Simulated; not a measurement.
# Sr4H4I4, a composed functional: a self-consistent calculation at fixed positions

Program: an electronic-structure code (development build), plane waves with its own PAW datasets. The cell is strained, with displaced atoms. It was generated, and needn't be a real material.

## Input

Lengths are in Å, energies in eV and positions fractional. Keys for the starting density, mixing and convergence are left out.

```yaml
crystal:
  lattice:
    - [8.460005, 0.031979, -0.039313]
    - [0.01599, 4.211866, -0.007986]
    - [-0.038, -0.015439, 8.164575]
  atoms:
    - { symbol: Sr, position: [0.989774, 0.516199, 0.203974] }
    - { symbol: Sr, position: [0.49946, 0.475911, 0.208285] }
    - { symbol: Sr, position: [0.247807, 0.003638, 0.805158] }
    - { symbol: Sr, position: [0.750512, 0.002714, 0.799556] }
    - { symbol: H, position: [0.005809, 0.977348, 0.007211] }
    - { symbol: H, position: [0.513363, 0.013893, 0.985178] }
    - { symbol: H, position: [0.251189, 0.483992, 0.990687] }
    - { symbol: H, position: [0.744247, 0.523313, 0.021044] }
    - { symbol: I, position: [0.996032, 0.509316, 0.698547] }
    - { symbol: I, position: [0.509163, 0.502179, 0.707643] }
    - { symbol: I, position: [0.249581, 0.965545, 0.304176] }
    - { symbol: I, position: [0.744048, 0.014369, 0.294219] }
kpoints:
  mp_grid: { grid: [2, 4, 3], shift: [0.0, 0.5, 0.0] }
magnetization:
  spin_polarized: false
scf:
  occupations: { method: fermi_dirac }
  lower_state_search: "off"
hamiltonian:
  pseudopotentials: { kind: paw }
  xc: { exchange: r2scan, correlation: pbe }
basis:
  ecutwfc: 500
```

## Result

- Free energy: -44407.1307 eV per cell, -3700.5942 eV per atom (its zero depends on the PAW datasets)
- Energy extrapolated to zero smearing: -44407.1307 eV per cell
- Valence electrons: 112
- k-points at the start of the run: 12
- Spin: not polarised

Electrons near each atom are the smooth valence density's integral over a sphere (radii in Å: Sr 1.40, H 0.66, I 1.40). The spheres may overlap, only waves up to 11 Å⁻¹ are summed, and the values aren't ionic charges.

| Atom | Electrons |
|---|---|
| Sr 1 | 8.05 |
| Sr 2 | 8.06 |
| Sr 3 | 8.03 |
| Sr 4 | 8.06 |
| H 5 | 0.63 |
| H 6 | 0.63 |
| H 7 | 0.63 |
| H 8 | 0.63 |
| I 9 | 15.26 |
| I 10 | 15.26 |
| I 11 | 15.26 |
| I 12 | 15.29 |

Long-wave Fourier components of the smooth valence density, as its integral over the cell times exp(-iG·r), in electrons:

| h k l | d, Å | Re | Im |
|---|---|---|---|
| 1 0 0 | 8.460 | -0.46 | 1.88 |
| 0 0 1 | 8.164 | -4.08 | -0.16 |
| 1 0 -1 | 5.902 | -0.11 | 0.14 |
| 1 0 1 | 5.848 | -0.80 | 0.76 |
| 2 0 0 | 4.230 | -0.13 | -1.43 |
| 0 1 0 | 4.212 | -0.23 | 2.06 |
| 0 0 2 | 4.082 | -57.8 | 1.63 |
| 1 1 0 | 3.782 | 3.07 | 1.21 |
| 2 0 -1 | 3.770 | -0.99 | -23.5 |
| 1 -1 0 | 3.759 | -3.67 | -3.34 |
| 0 1 -1 | 3.749 | -0.15 | 22.5 |
| 2 0 1 | 3.741 | 0.45 | 24.1 |
| 0 1 1 | 3.737 | 0.93 | -24.3 |
| 1 0 -2 | 3.690 | -1.43 | -0.42 |

This state isn't known to be the ground state.
